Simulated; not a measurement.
# Fe2V4O8, LDA: a self-consistent calculation at fixed positions

Program: an electronic-structure code (development build), plane waves with its own PAW datasets. The cell is a known structure type with other elements put in, at an estimated volume. It was generated, and needn't be a real material.

## Input

Lengths are in Å, energies in eV and positions fractional. Keys for the starting density, mixing and convergence are left out.

```yaml
crystal:
  lattice:
    - [0.0, 4.097659, 4.097659]
    - [4.097659, 0.0, 4.097659]
    - [4.097659, 4.097659, 0.0]
  atoms:
    - { symbol: Fe, position: [0.0, 0.0, 0.0] }
    - { symbol: Fe, position: [0.25, 0.25, 0.25] }
    - { symbol: V, position: [0.625, 0.625, 0.625] }
    - { symbol: V, position: [0.125, 0.625, 0.625] }
    - { symbol: V, position: [0.625, 0.625, 0.125] }
    - { symbol: V, position: [0.625, 0.125, 0.625] }
    - { symbol: O, position: [0.384, 0.384, 0.384] }
    - { symbol: O, position: [0.402, 0.866, 0.866] }
    - { symbol: O, position: [0.384, 0.384, 0.848] }
    - { symbol: O, position: [0.866, 0.402, 0.866] }
    - { symbol: O, position: [0.848, 0.384, 0.384] }
    - { symbol: O, position: [0.866, 0.866, 0.866] }
    - { symbol: O, position: [0.384, 0.848, 0.384] }
    - { symbol: O, position: [0.866, 0.866, 0.402] }
kpoints:
  mp_grid: { grid: [4, 4, 4], shift: [0.0, 0.0, 0.0] }
magnetization:
  spin_polarized: false
scf:
  occupations: { method: fermi_dirac }
  lower_state_search: "off"
hamiltonian:
  pseudopotentials: { kind: paw }
  xc: lda
basis:
  ecutwfc: 420
```

## Result

- Free energy: -24729.1132 eV per cell, -1766.3652 eV per atom (its zero depends on the PAW datasets)
- Energy extrapolated to zero smearing: -24728.8063 eV per cell
- Valence electrons: 132
- k-points at the start of the run: 8
- Spin: not polarised

Electrons near each atom are the smooth valence density's integral over a sphere (radii in Å: Fe 1.40, V 1.40, O 0.95). The spheres may overlap, only waves up to 11 Å⁻¹ are summed, and the values aren't ionic charges.

| Atom | Electrons |
|---|---|
| Fe 1 | 16.37 |
| Fe 2 | 16.37 |
| V 3 | 13.25 |
| V 4 | 13.25 |
| V 5 | 13.25 |
| V 6 | 13.25 |
| O 7 | 5.76 |
| O 8 | 5.76 |
| O 9 | 5.76 |
| O 10 | 5.76 |
| O 11 | 5.76 |
| O 12 | 5.76 |
| O 13 | 5.76 |
| O 14 | 5.76 |

Long-wave Fourier components of the smooth valence density, as its integral over the cell times exp(-iG·r), in electrons:

| h k l | d, Å | Re | Im |
|---|---|---|---|
| 0 0 1 | 4.732 | -3.73 | 3.73 |
| 0 1 0 | 4.732 | -3.73 | 3.73 |
| 1 0 0 | 4.732 | -3.73 | 3.73 |
| 1 1 1 | 4.732 | -3.73 | -3.73 |
| 0 1 -1 | 2.897 | 22.8 | 0.00 |
| 1 0 -1 | 2.897 | 22.8 | 0.00 |
| 1 1 2 | 2.897 | 22.8 | 0.00 |
| 1 2 1 | 2.897 | 22.8 | 0.00 |
| 1 -1 0 | 2.897 | 22.8 | 0.00 |
| 2 1 1 | 2.897 | 22.8 | 0.00 |
| 0 1 2 | 2.471 | 19.5 | 19.5 |
| 0 2 1 | 2.471 | 19.5 | 19.5 |
| 1 0 2 | 2.471 | 19.5 | 19.5 |
| 1 1 -1 | 2.471 | 19.5 | -19.5 |

This state isn't known to be the ground state.
